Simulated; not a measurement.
# Bi4I4S3, a composed functional: a self-consistent calculation at fixed positions

Program: an electronic-structure code (development build), plane waves with its own PAW datasets. The cell is a crystal's, with a point defect. It was generated, and needn't be a real material.

## Input

Lengths are in Å, energies in eV and positions fractional. Keys for the starting density, mixing and convergence are left out.

```yaml
crystal:
  lattice:
    - [8.731389, 0.024108, 0.261817]
    - [0.028924, 9.95967, -0.111942]
    - [0.128123, -0.045659, 4.257992]
  atoms:
    - { symbol: Bi, position: [0.137097, 0.124422, 0.253198] }
    - { symbol: Bi, position: [0.824088, 0.88449, 0.790907] }
    - { symbol: Bi, position: [0.611972, 0.365299, 0.235725] }
    - { symbol: Bi, position: [0.368113, 0.634258, 0.834593] }
    - { symbol: I, position: [0.478349, 0.839344, 0.224482] }
    - { symbol: I, position: [0.515141, 0.174242, 0.729575] }
    - { symbol: I, position: [0.997546, 0.680158, 0.243119] }
    - { symbol: I, position: [0.02783, 0.306391, 0.758389] }
    - { symbol: S, position: [0.839048, 0.030871, 0.237177] }
    - { symbol: S, position: [0.177467, 0.950548, 0.763092] }
    - { symbol: S, position: [0.318494, 0.471105, 0.168725] }
kpoints:
  mp_grid: { grid: [2, 2, 4], shift: [0.5, 0.0, 0.0] }
magnetization:
  spin_polarized: false
scf:
  occupations: { method: fermi_dirac }
  lower_state_search: "off"
hamiltonian:
  pseudopotentials: { kind: paw }
  xc: { exchange: r2scan, correlation: pbesol }
total_charge: -2
basis:
  ecutwfc: 500
```

## Result

- Free energy: -82565.0721 eV per cell, -7505.9156 eV per atom (its zero depends on the PAW datasets)
- Energy extrapolated to zero smearing: -82564.9828 eV per cell
- Valence electrons: 148
- k-points at the start of the run: 8
- Spin: not polarised

Electrons near each atom are the smooth valence density's integral over a sphere (radii in Å: Bi 1.40, I 1.40, S 1.32). The spheres may overlap, only waves up to 11 Å⁻¹ are summed, and the values aren't ionic charges.

| Atom | Electrons |
|---|---|
| Bi 1 | 12.74 |
| Bi 2 | 12.79 |
| Bi 3 | 12.73 |
| Bi 4 | 13.01 |
| I 5 | 15.21 |
| I 6 | 15.16 |
| I 7 | 15.16 |
| I 8 | 15.22 |
| S 9 | 5.47 |
| S 10 | 5.29 |
| S 11 | 5.55 |

Long-wave Fourier components of the smooth valence density, as its integral over the cell times exp(-iG·r), in electrons:

| h k l | d, Å | Re | Im |
|---|---|---|---|
| 0 1 0 | 9.958 | 10.6 | -2.08 |
| 1 0 0 | 8.719 | -1.54 | -7.85 |
| 1 1 0 | 6.582 | 3.54 | 7.00 |
| 1 -1 0 | 6.538 | 2.34 | 7.35 |
| 0 2 0 | 4.979 | -22.4 | 1.95 |
| 2 0 0 | 4.360 | 36.4 | -1.37 |
| 1 2 0 | 4.336 | -23.6 | -6.68 |
| 1 -2 0 | 4.311 | 22.2 | 5.70 |
| 0 0 1 | 4.251 | 12.9 | -5.09 |
| 2 1 0 | 4.003 | -39.3 | -6.47 |
| 2 -1 0 | 3.984 | 29.3 | 3.55 |
| 0 1 -1 | 3.942 | -17.6 | 3.29 |
| 1 0 1 | 3.915 | -2.89 | -2.62 |
| 0 1 1 | 3.879 | 10.6 | 11.5 |

This state isn't known to be the ground state.
